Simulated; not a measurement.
# Cd2Cs4Se4, r2SCAN0: a self-consistent calculation at fixed positions

Program: an electronic-structure code (development build), plane waves with its own PAW datasets. The cell is a known structure type with other elements put in, at an estimated volume. It was generated, and needn't be a real material.

## Input

Lengths are in Å, energies in eV and positions fractional. Keys for the starting density, mixing and convergence are left out.

```yaml
crystal:
  lattice:
    - [8.150115, 0.0, 0.0]
    - [0.0, 10.286298, 0.0]
    - [0.0, 0.0, 4.691178]
  atoms:
    - { symbol: Cd, position: [0.5, 0.5, 0.0] }
    - { symbol: Cd, position: [0.0, 0.0, 0.0] }
    - { symbol: Cs, position: [0.39222, 0.83311, 0.5] }
    - { symbol: Cs, position: [0.60778, 0.16689, 0.5] }
    - { symbol: Cs, position: [0.89222, 0.66689, 0.5] }
    - { symbol: Cs, position: [0.10778, 0.33311, 0.5] }
    - { symbol: Se, position: [0.23025, 0.59445, 0.0] }
    - { symbol: Se, position: [0.76975, 0.40555, 0.0] }
    - { symbol: Se, position: [0.73025, 0.90555, 0.0] }
    - { symbol: Se, position: [0.26975, 0.09445, 0.0] }
kpoints:
  mp_grid: { grid: [2, 1, 3], shift: [0, 0, 0] }
magnetization:
  spin_polarized: false
scf:
  occupations: { method: gaussian, width: 0.1303 }
hamiltonian:
  pseudopotentials: { kind: paw }
  xc: r2scan0
basis:
  ecutwfc: 500
```

## Result

The hybrid ran on the mesh above. Its free energy and density were then corrected to a 3×2×4 mesh, by adding the change that an r2SCAN run showed between the two meshes.

- Free energy: -61201.3261 eV per cell, -6120.1326 eV per atom (its zero depends on the PAW datasets)
- Valence electrons: 140
- k-points at the start of the run: 4
- Spin: not polarised

Electrons near each atom are the smooth valence density's integral over a sphere (radii in Å: Cd 1.40, Cs 1.40, Se 1.40). The spheres may overlap, only waves up to 11 Å⁻¹ are summed, and the values aren't ionic charges.

| Atom | Electrons |
|---|---|
| Cd 1 | 18.84 |
| Cd 2 | 18.84 |
| Cs 3 | 6.70 |
| Cs 4 | 6.70 |
| Cs 5 | 6.70 |
| Cs 6 | 6.70 |
| Se 7 | 15.08 |
| Se 8 | 15.08 |
| Se 9 | 15.08 |
| Se 10 | 15.08 |

Long-wave Fourier components of the smooth valence density, as its integral over the cell times exp(-iG·r), in electrons:

| h k l | d, Å | Re | Im |
|---|---|---|---|
| 1 1 0 | 6.388 | 19.2 | 0.00 |
| 1 -1 0 | 6.388 | 19.2 | 0.00 |
| 0 2 0 | 5.143 | 43.5 | 0.00 |
| 0 0 1 | 4.691 | 66.0 | 0.00 |
| 1 2 0 | 4.349 | -38.1 | 0.00 |
| 1 -2 0 | 4.349 | 38.1 | 0.00 |
| 2 0 0 | 4.075 | -15.1 | 0.00 |
| 2 1 0 | 3.789 | -8.32 | 0.00 |
| 2 -1 0 | 3.789 | 8.32 | 0.00 |
| 1 1 1 | 3.781 | 32.3 | 0.00 |
| 1 1 -1 | 3.781 | 32.3 | 0.00 |
| 1 -1 1 | 3.781 | 32.3 | 0.00 |
| 1 -1 -1 | 3.781 | 32.3 | 0.00 |
| 0 2 1 | 3.466 | 54.9 | 0.00 |

This state isn't known to be the ground state.
